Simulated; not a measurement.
# TaScZn2, PBE0: a self-consistent calculation at fixed positions

Program: an electronic-structure code (development build), plane waves with its own PAW datasets. The cell is a known structure type with other elements put in, at an estimated volume. It was generated, and needn't be a real material.

## Input

Lengths are in Å, energies in eV and positions fractional. Keys for the starting density, mixing and convergence are left out.

```yaml
crystal:
  lattice:
    - [3.567927, 0.0, 0.0]
    - [-1.783963, 3.08992, 0.0]
    - [0.0, -2.059943, 6.613259]
  atoms:
    - { symbol: Ta, position: [0.5, 0.0, 0.5] }
    - { symbol: Sc, position: [0.0, 0.0, 0.0] }
    - { symbol: Zn, position: [0.119, 0.238, 0.357] }
    - { symbol: Zn, position: [0.881, 0.762, 0.643] }
kpoints:
  mp_grid: { grid: [4, 4, 2], shift: [0, 0, 0] }
magnetization:
  spin_polarized: false
scf:
  occupations: { method: cold, width: 0.2506 }
hamiltonian:
  pseudopotentials: { kind: paw }
  xc: pbe0
basis:
  ecutwfc: 420
```

## Result

The hybrid ran on the mesh above. Its free energy and density were then corrected to a 6×6×3 mesh, by adding the change that a PBE run showed between the two meshes.

- Free energy: -18696.5780 eV per cell, -4674.1445 eV per atom (its zero depends on the PAW datasets)
- Valence electrons: 48
- k-points at the start of the run: 14
- Spin: not polarised

Electrons near each atom are the smooth valence density's integral over a sphere (radii in Å: Ta 1.40, Sc 1.40, Zn 1.40). The spheres may overlap, only waves up to 11 Å⁻¹ are summed, and the values aren't ionic charges.

| Atom | Electrons |
|---|---|
| Ta 1 | 11.93 |
| Sc 2 | 9.44 |
| Zn 3 | 12.40 |
| Zn 4 | 12.40 |

Long-wave Fourier components of the smooth valence density, as its integral over the cell times exp(-iG·r), in electrons:

| h k l | d, Å | Re | Im |
|---|---|---|---|
| 0 0 1 | 6.613 | -15.4 | 0.00 |
| 0 0 2 | 3.307 | 9.85 | 0.00 |
| 1 0 0 | 3.053 | 12.1 | 0.00 |
| 1 -1 0 | 3.053 | 12.1 | 0.00 |
| 0 1 -1 | 3.053 | 12.1 | 0.00 |
| 1 0 -1 | 2.950 | 13.8 | 0.00 |
| 0 1 0 | 2.950 | 13.8 | 0.00 |
| 1 -1 1 | 2.950 | 13.8 | 0.00 |
| 1 0 1 | 2.623 | -4.43 | 0.00 |
| 1 -1 -1 | 2.623 | -4.43 | 0.00 |
| 0 1 -2 | 2.623 | -4.42 | 0.00 |
| 1 -1 2 | 2.438 | -11.9 | 0.00 |
| 0 1 1 | 2.438 | -11.9 | 0.00 |
| 1 0 -2 | 2.438 | -11.9 | 0.00 |

This state isn't known to be the ground state.
